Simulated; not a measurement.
# Bi2Ag2, r2SCAN: a self-consistent calculation at fixed positions

Program: an electronic-structure code (development build), plane waves with its own PAW datasets. The cell is a known structure type with other elements put in, then strained and with its atoms displaced. It was generated, and needn't be a real material.

## Input

Lengths are in Å, energies in eV and positions fractional. Keys for the starting density, mixing and convergence are left out.

```yaml
crystal:
  lattice:
    - [2.4604, 3.920589, 0.126027]
    - [-2.386303, 3.877809, 0.084853]
    - [0.066377, 0.196277, 7.597933]
  atoms:
    - { symbol: Bi, position: [0.308467, 0.340656, 0.379245] }
    - { symbol: Bi, position: [0.640291, 0.671908, 0.887364] }
    - { symbol: Ag, position: [0.347495, 0.342668, 0.008218] }
    - { symbol: Ag, position: [0.625699, 0.699518, 0.465058] }
kpoints:
  mp_grid: { grid: [4, 5, 3], shift: [0.5, 0.5, 0.0] }
magnetization:
  spin_polarized: false
scf:
  occupations: { method: fermi_dirac, width: 0.0218 }
  lower_state_search: "off"
hamiltonian:
  pseudopotentials: { kind: paw }
  xc: r2scan
basis:
  ecutwfc: 500
```

## Result

- Free energy: -40027.3901 eV per cell, -10006.8475 eV per atom (its zero depends on the PAW datasets)
- Energy extrapolated to zero smearing: -40027.3867 eV per cell
- Valence electrons: 68
- k-points at the start of the run: 30
- Spin: not polarised

Electrons near each atom are the smooth valence density's integral over a sphere (radii in Å: Bi 1.40, Ag 1.40). The spheres may overlap, only waves up to 11 Å⁻¹ are summed, and the values aren't ionic charges.

| Atom | Electrons |
|---|---|
| Bi 1 | 12.83 |
| Bi 2 | 12.78 |
| Ag 3 | 18.10 |
| Ag 4 | 18.05 |

Long-wave Fourier components of the smooth valence density, as its integral over the cell times exp(-iG·r), in electrons:

| h k l | d, Å | Re | Im |
|---|---|---|---|
| 0 0 1 | 7.589 | 0.85 | -5.28 |
| 1 0 0 | 4.147 | -29.6 | -3.32 |
| 0 1 0 | 4.082 | -23.3 | 2.13 |
| 1 1 0 | 3.895 | -21.7 | -0.56 |
| 0 0 2 | 3.795 | 29.6 | 24.0 |
| 1 0 1 | 3.706 | -9.78 | -8.55 |
| 0 1 1 | 3.616 | -11.6 | -11.0 |
| 1 0 -1 | 3.576 | 8.55 | -10.6 |
| 0 1 -1 | 3.575 | 5.21 | -14.9 |
| 1 1 1 | 3.542 | 11.0 | 16.5 |
| 1 1 -1 | 3.393 | -5.90 | 10.1 |
| 1 0 2 | 2.860 | -19.1 | -11.8 |
| 0 1 2 | 2.798 | -16.8 | -7.19 |
| 1 1 2 | 2.792 | -3.40 | -8.22 |

This state isn't known to be the ground state.
